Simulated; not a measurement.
# ReNiN6Sr2, a composed functional: a self-consistent calculation at fixed positions

Program: an electronic-structure code (development build), plane waves with its own PAW datasets. The cell is a known structure type with other elements put in, at an estimated volume. It was generated, and needn't be a real material.

## Input

Lengths are in Å, energies in eV and positions fractional. Keys for the starting density, mixing and convergence are left out.

```yaml
crystal:
  lattice:
    - [0.0, 5.65249, 0.0]
    - [5.65249, 0.0, 0.0]
    - [2.826245, 2.826245, -4.035549]
  atoms:
    - { symbol: Re, position: [0.5, 0.5, 0.0] }
    - { symbol: Ni, position: [0.0, 0.0, 0.0] }
    - { symbol: "N", position: [0.2277, 0.2861, 0.0] }
    - { symbol: "N", position: [0.2861, 0.7723, 0.0] }
    - { symbol: "N", position: [0.7723, 0.7139, 0.0] }
    - { symbol: "N", position: [0.7139, 0.2277, 0.0] }
    - { symbol: "N", position: [0.2571, 0.2571, 0.4858] }
    - { symbol: "N", position: [0.7429, 0.7429, 0.5142] }
    - { symbol: Sr, position: [0.75, 0.25, 0.5] }
    - { symbol: Sr, position: [0.25, 0.75, 0.5] }
kpoints:
  mp_grid: { grid: [2, 2, 3], shift: [0, 0, 0] }
magnetization:
  spin_polarized: false
scf:
  occupations: { method: gaussian, width: 0.02 }
hamiltonian:
  pseudopotentials: { kind: paw }
  xc:
    exchange: pbe
    correlation: pbe
    exx: { coeff: 0.23, omega: 0.286 }
total_charge: -2
basis:
  ecutwfc: 420
```

## Result

The hybrid ran on the mesh above. Its free energy and density were then corrected to a 4×4×5 mesh, by adding the change that a PBE run showed between the two meshes.

- Free energy: -26077.0642 eV per cell, -2607.7064 eV per atom (its zero depends on the PAW datasets)
- Valence electrons: 85
- k-points at the start of the run: 8
- Spin: not polarised

Electrons near each atom are the smooth valence density's integral over a sphere (radii in Å: Re 1.40, Ni 1.38, N 1.02, Sr 1.40). The spheres may overlap, only waves up to 11 Å⁻¹ are summed, and the values aren't ionic charges.

| Atom | Electrons |
|---|---|
| Re 1 | 14.68 |
| Ni 2 | 18.01 |
| N 3 | 4.90 |
| N 4 | 4.89 |
| N 5 | 4.90 |
| N 6 | 4.89 |
| N 7 | 4.88 |
| N 8 | 4.88 |
| Sr 9 | 8.15 |
| Sr 10 | 8.15 |

Long-wave Fourier components of the smooth valence density, as its integral over the cell times exp(-iG·r), in electrons:

| h k l | d, Å | Re | Im |
|---|---|---|---|
| 0 1 0 | 4.630 | 3.38 | 0.00 |
| 0 1 1 | 4.630 | 3.38 | 0.00 |
| 1 0 0 | 4.630 | 3.39 | 0.00 |
| 1 0 1 | 4.630 | 3.39 | 0.00 |
| 0 0 1 | 4.035 | 21.3 | 0.00 |
| 1 1 1 | 3.997 | 20.6 | 0.00 |
| 1 -1 0 | 3.997 | 20.6 | 0.00 |
| 1 1 0 | 2.840 | 22.2 | 0.00 |
| 1 1 2 | 2.840 | 22.2 | 0.00 |
| 1 -1 1 | 2.840 | 22.2 | 0.00 |
| 1 -1 -1 | 2.840 | 22.2 | 0.00 |
| 0 2 1 | 2.826 | 23.5 | 0.00 |
| 2 0 1 | 2.826 | 23.5 | 0.00 |
| 0 1 2 | 2.429 | 6.16 | 0.00 |

This state isn't known to be the ground state.
